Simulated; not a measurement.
# La2GeMgO6, HSE06: a self-consistent calculation at fixed positions

Program: an electronic-structure code (development build), plane waves with its own PAW datasets. The cell is strained, with displaced atoms. It was generated, and needn't be a real material.

## Input

Lengths are in Å, energies in eV and positions fractional. Keys for the starting density, mixing and convergence are left out.

```yaml
crystal:
  lattice:
    - [2.744302, 1.525577, 4.335512]
    - [-3.014836, 1.514124, 4.507435]
    - [-0.145186, -3.111884, 4.447326]
  atoms:
    - { symbol: La, position: [0.736315, 0.734524, 0.758042] }
    - { symbol: Ge, position: [0.491541, 0.517765, 0.471314] }
    - { symbol: Mg, position: [0.993664, 0.939505, 0.06703] }
    - { symbol: O, position: [0.684743, 0.222873, 0.82433] }
    - { symbol: O, position: [0.777463, 0.71693, 0.23941] }
    - { symbol: O, position: [0.226319, 0.772904, 0.706576] }
    - { symbol: O, position: [0.178613, 0.376384, 0.697995] }
    - { symbol: O, position: [0.752871, 0.200697, 0.335267] }
    - { symbol: O, position: [0.293997, 0.729185, 0.193018] }
    - { symbol: La, position: [0.251888, 0.25525, 0.271672] }
kpoints:
  mp_grid: { grid: [2, 2, 3], shift: [0, 0, 0] }
magnetization:
  spin_polarized: false
scf:
  occupations: { method: fermi_dirac, width: 0.0115 }
hamiltonian:
  pseudopotentials: { kind: paw }
  xc: hse06
basis:
  ecutwfc: 420
```

## Result

The hybrid ran on the mesh above. Its free energy and density were then corrected to a 4×4×4 mesh, by adding the change that a PBE run showed between the two meshes.

- Free energy: -22143.2869 eV per cell, -2214.3287 eV per atom (its zero depends on the PAW datasets)
- Valence electrons: 82
- k-points at the start of the run: 8
- Spin: not polarised

Electrons near each atom are the smooth valence density's integral over a sphere (radii in Å: La 1.40, Ge 1.40, Mg 1.40, O 0.95). The spheres may overlap, only waves up to 11 Å⁻¹ are summed, and the values aren't ionic charges.

| Atom | Electrons |
|---|---|
| La 1 | 8.20 |
| Ge 2 | 14.55 |
| Mg 3 | 10.96 |
| O 4 | 5.70 |
| O 5 | 5.88 |
| O 6 | 5.74 |
| O 7 | 5.83 |
| O 8 | 5.76 |
| O 9 | 5.92 |
| La 10 | 8.10 |

Long-wave Fourier components of the smooth valence density, as its integral over the cell times exp(-iG·r), in electrons:

| h k l | d, Å | Re | Im |
|---|---|---|---|
| 0 1 0 | 4.648 | -6.88 | 6.06 |
| 1 0 0 | 4.508 | -3.16 | 0.01 |
| 1 1 1 | 4.424 | -3.81 | -1.34 |
| 0 0 1 | 4.388 | -5.34 | -5.11 |
| 0 1 1 | 4.052 | 16.1 | 1.63 |
| 1 0 1 | 3.847 | 14.0 | 2.54 |
| 1 1 0 | 3.779 | 16.2 | 7.00 |
| 1 -1 0 | 2.876 | 11.8 | 2.67 |
| 1 2 1 | 2.804 | 14.9 | 6.41 |
| 1 0 -1 | 2.724 | 11.4 | 2.47 |
| 0 1 -1 | 2.716 | 13.0 | 6.29 |
| 1 1 2 | 2.711 | 15.3 | 1.02 |
| 2 1 1 | 2.675 | 13.8 | -0.74 |
| 0 2 1 | 2.481 | -10.3 | 4.17 |

This state isn't known to be the ground state.
